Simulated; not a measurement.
# NiMn3N, r2SCAN: a self-consistent calculation at fixed positions

Program: an electronic-structure code (development build), plane waves with its own PAW datasets. The cell is strained, with displaced atoms. It was generated, and needn't be a real material.

## Input

Lengths are in Å, energies in eV and positions fractional. Keys for the starting density, mixing and convergence are left out.

```yaml
crystal:
  lattice:
    - [3.798384, 0.003388, -0.020481]
    - [0.003388, 3.788783, -0.008116]
    - [-0.020481, -0.008116, 3.758717]
  atoms:
    - { symbol: Ni, position: [0.991235, 0.010083, 0.017486] }
    - { symbol: Mn, position: [0.005609, 0.498989, 0.475456] }
    - { symbol: Mn, position: [0.491621, 0.983329, 0.49233] }
    - { symbol: Mn, position: [0.500166, 0.536478, 0.982452] }
    - { symbol: "N", position: [0.482395, 0.495865, 0.503935] }
kpoints:
  mp_grid: { grid: [5, 5, 5], shift: [0.5, 0.0, 0.5] }
magnetization:
  spin_polarized: false
scf:
  occupations: { method: fermi_dirac }
  lower_state_search: "off"
hamiltonian:
  pseudopotentials: { kind: paw }
  xc: r2scan
basis:
  ecutwfc: 500
```

## Result

- Free energy: -17940.7490 eV per cell, -3588.1498 eV per atom (its zero depends on the PAW datasets)
- Energy extrapolated to zero smearing: -17940.6334 eV per cell
- Valence electrons: 68
- k-points at the start of the run: 63
- Spin: not polarised

Electrons near each atom are the smooth valence density's integral over a sphere (radii in Å: Ni 1.38, Mn 1.40, N 1.02). The spheres may overlap, only waves up to 11 Å⁻¹ are summed, and the values aren't ionic charges.

| Atom | Electrons |
|---|---|
| Ni 1 | 17.67 |
| Mn 2 | 15.25 |
| Mn 3 | 15.27 |
| Mn 4 | 15.32 |
| N 5 | 5.39 |

Long-wave Fourier components of the smooth valence density, as the integral over the cell of the density times exp(-iG·r), in electrons:

| h k l | d, Å | Re | Im |
|---|---|---|---|
| 1 0 0 | 3.798 | -0.56 | -0.63 |
| 0 1 0 | 3.789 | -0.35 | 2.82 |
| 0 0 1 | 3.759 | -0.56 | -2.62 |
| 1 0 -1 | 2.686 | 6.22 | 5.51 |
| 1 1 0 | 2.685 | 6.02 | -3.15 |
| 1 -1 0 | 2.680 | 5.84 | 4.91 |
| 0 1 -1 | 2.674 | 6.61 | 2.01 |
| 0 1 1 | 2.663 | 6.02 | -1.02 |
| 1 0 1 | 2.657 | 6.20 | -1.67 |
| 1 1 -1 | 2.196 | 32.6 | -2.59 |
| 1 -1 -1 | 2.187 | 32.6 | 0.80 |
| 1 -1 1 | 2.177 | 32.5 | 3.51 |
| 1 1 1 | 2.174 | 32.6 | 0.11 |
| 2 0 0 | 1.899 | 32.9 | 1.74 |

This state isn't known to be the ground state. Spin polarisation was switched off, and a magnetic state may lie much lower.
